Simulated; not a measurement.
# Pd10In6, PBE: a self-consistent calculation at fixed positions

Program: an electronic-structure code (development build), plane waves with its own PAW datasets. The cell is disordered. It was generated, and needn't be a real material.

## Input

Lengths are in Å, energies in eV and positions fractional. Keys for the starting density, mixing and convergence are left out.

```yaml
crystal:
  lattice:
    - [6.466879, 1.771418, 0.212486]
    - [-0.390587, 6.091557, -0.280028]
    - [-0.410142, 0.350828, 6.999981]
  atoms:
    - { symbol: Pd, position: [0.688868, 0.510049, 0.840175] }
    - { symbol: Pd, position: [0.272845, 0.28946, 0.31095] }
    - { symbol: Pd, position: [0.861277, 0.094059, 0.860045] }
    - { symbol: Pd, position: [0.126109, 0.432049, 0.63714] }
    - { symbol: In, position: [0.741885, 0.337569, 0.224434] }
    - { symbol: In, position: [0.409729, 0.284028, 0.897696] }
    - { symbol: In, position: [0.441662, 0.673988, 0.128921] }
    - { symbol: In, position: [0.979608, 0.091147, 0.508885] }
    - { symbol: Pd, position: [0.565483, 0.30807, 0.5559] }
    - { symbol: Pd, position: [0.597811, 0.98329, 0.321663] }
    - { symbol: Pd, position: [0.816685, 0.765806, 0.071564] }
    - { symbol: Pd, position: [0.04395, 0.387576, 0.00919] }
    - { symbol: Pd, position: [0.773689, 0.621102, 0.495732] }
    - { symbol: Pd, position: [0.178857, 0.76666, 0.842189] }
    - { symbol: In, position: [0.102404, 0.978583, 0.163713] }
    - { symbol: In, position: [0.561465, 0.918251, 0.720064] }
kpoints:
  mp_grid: { grid: [3, 3, 3], shift: [0.0, 0.5, 0.5] }
magnetization:
  spin_polarized: false
scf:
  occupations: { method: fermi_dirac }
  lower_state_search: "off"
hamiltonian:
  pseudopotentials: { kind: paw }
  xc: pbe
basis:
  ecutwfc: 420
```

## Result

- Free energy: -103313.6042 eV per cell, -6457.1003 eV per atom (its zero depends on the PAW datasets)
- Energy extrapolated to zero smearing: -103313.4764 eV per cell
- Valence electrons: 258
- k-points at the start of the run: 14
- Spin: not polarised

Electrons near each atom are the smooth valence density's integral over a sphere (radii in Å: Pd 1.40, In 1.40). The spheres may overlap, only waves up to 11 Å⁻¹ are summed, and the values aren't ionic charges.

| Atom | Electrons |
|---|---|
| Pd 1 | 17.69 |
| Pd 2 | 17.42 |
| Pd 3 | 17.59 |
| Pd 4 | 17.40 |
| In 5 | 11.81 |
| In 6 | 11.77 |
| In 7 | 11.72 |
| In 8 | 11.63 |
| Pd 9 | 17.59 |
| Pd 10 | 17.54 |
| Pd 11 | 17.59 |
| Pd 12 | 17.64 |
| Pd 13 | 17.43 |
| Pd 14 | 17.35 |
| In 15 | 11.85 |
| In 16 | 11.71 |

Long-wave Fourier components of the smooth valence density, as its integral over the cell times exp(-iG·r), in electrons:

| h k l | d, Å | Re | Im |
|---|---|---|---|
| 0 0 1 | 7.020 | 14.9 | 9.22 |
| 1 0 0 | 6.572 | 6.15 | 27.7 |
| 0 1 0 | 5.987 | -14.8 | -20.3 |
| 1 1 0 | 4.946 | -14.9 | 3.34 |
| 1 0 -1 | 4.830 | 20.6 | -14.0 |
| 1 0 1 | 4.766 | 17.5 | 0.98 |
| 0 1 1 | 4.579 | -2.93 | 4.96 |
| 0 1 -1 | 4.532 | 2.29 | 36.0 |
| 1 1 -1 | 4.046 | 22.2 | -24.1 |
| 1 -1 0 | 4.041 | 15.1 | 3.77 |
| 1 1 1 | 4.040 | 10.1 | 10.5 |
| 1 -1 -1 | 3.526 | -2.14 | 22.0 |
| 0 0 2 | 3.510 | 1.76 | 8.82 |
| 1 -1 1 | 3.479 | 0.53 | -9.06 |

This state isn't known to be the ground state.
